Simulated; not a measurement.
# Se8Cu4Sm4, PBE: a self-consistent calculation at fixed positions

Program: an electronic-structure code (development build), plane waves with its own PAW datasets. The cell matches entry 1532583 of the Crystallography Open Database, at 1.027 times its volume per atom.

## Input

Lengths are in Å, energies in eV and positions fractional. Keys for the starting density, mixing and convergence are left out.

```yaml
crystal:
  lattice:
    - [6.725438, 0.0, 0.0]
    - [0.0, 7.448886, 0.0]
    - [-0.883877, 0.0, 7.081047]
  atoms:
    - { symbol: Se, position: [0.0984, 0.38962, 0.2814] }
    - { symbol: Se, position: [0.9016, 0.88962, 0.2186] }
    - { symbol: Se, position: [0.9016, 0.61038, 0.7186] }
    - { symbol: Se, position: [0.0984, 0.11038, 0.7814] }
    - { symbol: Cu, position: [0.0755, 0.6604, 0.0504] }
    - { symbol: Cu, position: [0.9245, 0.1604, 0.4496] }
    - { symbol: Cu, position: [0.9245, 0.3396, 0.9496] }
    - { symbol: Cu, position: [0.0755, 0.8396, 0.5504] }
    - { symbol: Sm, position: [0.30583, 0.04681, 0.19861] }
    - { symbol: Sm, position: [0.69417, 0.54681, 0.30139] }
    - { symbol: Sm, position: [0.69417, 0.95319, 0.80139] }
    - { symbol: Sm, position: [0.30583, 0.45319, 0.69861] }
    - { symbol: Se, position: [0.5768, 0.27476, 0.9992] }
    - { symbol: Se, position: [0.4232, 0.77476, 0.5008] }
    - { symbol: Se, position: [0.4232, 0.72524, 0.0008] }
    - { symbol: Se, position: [0.5768, 0.22524, 0.4992] }
kpoints:
  mp_grid: { grid: [3, 3, 3], shift: [0.5, 0.0, 0.0] }
magnetization:
  spin_polarized: false
scf:
  occupations: { method: fermi_dirac }
  lower_state_search: "off"
hamiltonian:
  pseudopotentials: { kind: paw }
  xc: pbe
basis:
  ecutwfc: 420
```

## Result

- Free energy: -103232.7420 eV per cell, -6452.0464 eV per atom (its zero depends on the PAW datasets)
- Energy extrapolated to zero smearing: -103231.1150 eV per cell
- Valence electrons: 268
- k-points at the start of the run: 10
- Spin: not polarised

Electrons near each atom are the smooth valence density's integral over a sphere (radii in Å: Se 1.40, Cu 1.40, Sm 1.40). The spheres may overlap, only waves up to 11 Å⁻¹ are summed, and the values aren't ionic charges.

| Atom | Electrons |
|---|---|
| Se 1 | 15.12 |
| Se 2 | 15.12 |
| Se 3 | 15.12 |
| Se 4 | 15.12 |
| Cu 5 | 18.53 |
| Cu 6 | 18.53 |
| Cu 7 | 18.53 |
| Cu 8 | 18.53 |
| Sm 9 | 13.65 |
| Sm 10 | 13.65 |
| Sm 11 | 13.65 |
| Sm 12 | 13.65 |
| Se 13 | 15.12 |
| Se 14 | 15.12 |
| Se 15 | 15.12 |
| Se 16 | 15.12 |

Long-wave Fourier components of the smooth valence density, as its integral over the cell times exp(-iG·r), in electrons:

| h k l | d, Å | Re | Im |
|---|---|---|---|
| 1 0 0 | 6.674 | 40.4 | 0.00 |
| 0 1 1 | 5.132 | -19.9 | 0.00 |
| 0 1 -1 | 5.132 | -19.9 | 0.00 |
| 1 1 0 | 4.971 | 17.9 | 0.00 |
| 1 -1 0 | 4.971 | -17.9 | 0.00 |
| 1 1 -1 | 4.257 | -10.0 | 0.00 |
| 1 -1 -1 | 4.257 | -10.0 | 0.00 |
| 1 1 1 | 3.902 | -29.9 | 0.00 |
| 1 -1 1 | 3.902 | -29.9 | 0.00 |
| 0 2 0 | 3.724 | -30.9 | 0.00 |
| 0 0 2 | 3.541 | 22.0 | 0.00 |
| 2 0 0 | 3.337 | 48.3 | 0.00 |
| 1 0 -2 | 3.301 | 5.44 | 0.00 |
| 0 2 1 | 3.296 | 7.63 | 0.00 |

This state isn't known to be the ground state.
